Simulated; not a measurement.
# Eu2Cu2Si2, PBE: a self-consistent calculation at fixed positions

Program: an electronic-structure code (development build), plane waves with its own PAW datasets. The cell is disordered. It was generated, and needn't be a real material.

## Input

Lengths are in Å, energies in eV and positions fractional. Keys for the starting density, mixing and convergence are left out.

```yaml
crystal:
  lattice:
    - [4.577534, 0.66499, -0.219449]
    - [0.792559, 6.087522, -0.527196]
    - [-0.08448, 0.096248, 5.136058]
  atoms:
    - { symbol: Eu, position: [0.198498, 0.674781, 0.99908] }
    - { symbol: Eu, position: [0.521808, 0.107821, 0.06072] }
    - { symbol: Cu, position: [0.894752, 0.406111, 0.303538] }
    - { symbol: Cu, position: [0.184812, 0.980981, 0.506818] }
    - { symbol: Si, position: [0.844417, 0.35129, 0.773863] }
    - { symbol: Si, position: [0.694585, 0.730976, 0.62323] }
kpoints:
  mp_grid: { grid: [4, 3, 4], shift: [0.0, 0.5, 0.0] }
magnetization:
  spin_polarized: false
scf:
  occupations: { method: fermi_dirac }
  lower_state_search: "off"
hamiltonian:
  pseudopotentials: { kind: paw }
  xc: pbe
basis:
  ecutwfc: 420
```

## Result

- Free energy: -32042.1890 eV per cell, -5340.3648 eV per atom (its zero depends on the PAW datasets)
- Energy extrapolated to zero smearing: -32041.3478 eV per cell
- Valence electrons: 80
- k-points at the start of the run: 26
- Spin: not polarised

Electrons near each atom are the smooth valence density's integral over a sphere (radii in Å: Eu 1.40, Cu 1.40, Si 1.40). The spheres may overlap, only waves up to 11 Å⁻¹ are summed, and the values aren't ionic charges.

| Atom | Electrons |
|---|---|
| Eu 1 | 14.78 |
| Eu 2 | 14.76 |
| Cu 3 | 18.42 |
| Cu 4 | 18.32 |
| Si 5 | 3.24 |
| Si 6 | 3.26 |

Long-wave Fourier components of the smooth valence density, as the integral over the cell of the density times exp(-iG·r), in electrons:

| h k l | d, Å | Re | Im |
|---|---|---|---|
| 0 1 0 | 5.918 | 5.37 | -3.40 |
| 0 0 1 | 5.120 | 1.69 | -15.9 |
| 1 0 0 | 4.450 | 11.8 | -11.3 |
| 1 1 0 | 4.133 | 2.12 | -15.1 |
| 0 1 -1 | 3.982 | 2.74 | -5.53 |
| 0 1 1 | 3.772 | -19.4 | 11.6 |
| 1 0 -1 | 3.434 | -23.9 | 8.25 |
| 1 1 -1 | 3.348 | 4.18 | 25.6 |
| 1 0 1 | 3.288 | -7.83 | -5.16 |
| 1 -1 0 | 3.170 | -29.2 | -18.8 |
| 1 1 1 | 3.099 | -13.3 | 38.1 |
| 0 2 0 | 2.959 | 14.7 | 0.56 |
| 1 2 0 | 2.844 | -4.97 | 13.6 |
| 1 -1 -1 | 2.697 | -13.4 | -5.12 |

This state isn't known to be the ground state. Spin polarisation was switched off, and a magnetic state may lie much lower.
